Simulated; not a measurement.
# Ti2Ge2Sm2, r2SCAN: a self-consistent calculation at fixed positions

Program: an electronic-structure code (development build), plane waves with its own PAW datasets. The cell is strained, with displaced atoms. It was generated, and needn't be a real material.

## Input

Lengths are in Å, energies in eV and positions fractional. Keys for the starting density, mixing and convergence are left out.

```yaml
crystal:
  lattice:
    - [-0.009701, 4.382335, 0.127682]
    - [4.266761, -0.009701, -0.018739]
    - [2.164139, 1.943694, -7.354925]
  atoms:
    - { symbol: Ti, position: [0.490387, 0.971551, 0.031775] }
    - { symbol: Ti, position: [0.954104, 0.490261, 0.984142] }
    - { symbol: Ge, position: [0.09393, 0.105104, 0.736758] }
    - { symbol: Ge, position: [0.883097, 0.847304, 0.273865] }
    - { symbol: Sm, position: [0.336751, 0.349636, 0.332064] }
    - { symbol: Sm, position: [0.733087, 0.715292, 0.611001] }
kpoints:
  mp_grid: { grid: [4, 5, 3], shift: [0.0, 0.0, 0.0] }
magnetization:
  spin_polarized: false
scf:
  occupations: { method: fermi_dirac }
  lower_state_search: standard
hamiltonian:
  pseudopotentials: { kind: paw }
  xc: r2scan
basis:
  ecutwfc: 500
```

## Result

- Free energy: -30122.6763 eV per cell, -5020.4460 eV per atom (its zero depends on the PAW datasets)
- Energy extrapolated to zero smearing: -30122.4532 eV per cell
- Valence electrons: 84
- k-points at the start of the run: 31
- Spin: not polarised

Electrons near each atom are the smooth valence density's integral over a sphere (radii in Å: Ti 1.40, Ge 1.40, Sm 1.40). The spheres may overlap, only waves up to 11 Å⁻¹ are summed, and the values aren't ionic charges.

| Atom | Electrons |
|---|---|
| Ti 1 | 10.62 |
| Ti 2 | 10.62 |
| Ge 3 | 13.08 |
| Ge 4 | 13.28 |
| Sm 5 | 13.78 |
| Sm 6 | 13.85 |

Long-wave Fourier components of the smooth valence density, as its integral over the cell times exp(-iG·r), in electrons:

| h k l | d, Å | Re | Im |
|---|---|---|---|
| 0 0 1 | 7.399 | 0.66 | -4.20 |
| 1 0 0 | 4.269 | 10.6 | 5.00 |
| 1 0 1 | 4.127 | -0.59 | 5.61 |
| 0 1 1 | 4.109 | 4.71 | 0.32 |
| 0 1 0 | 4.090 | 6.34 | 5.24 |
| 0 0 2 | 3.700 | -8.63 | -1.52 |
| 1 0 -1 | 3.379 | 1.98 | -9.12 |
| 0 1 2 | 3.241 | 0.80 | -2.32 |
| 0 1 -1 | 3.213 | -0.09 | -6.53 |
| 1 0 2 | 3.177 | -0.94 | 8.54 |
| 1 -1 0 | 3.061 | 22.7 | -2.58 |
| 1 1 1 | 3.049 | 22.0 | -4.03 |
| 1 -1 -1 | 2.880 | -24.8 | 0.81 |
| 1 1 0 | 2.856 | -22.4 | 1.37 |

This state isn't known to be the ground state.
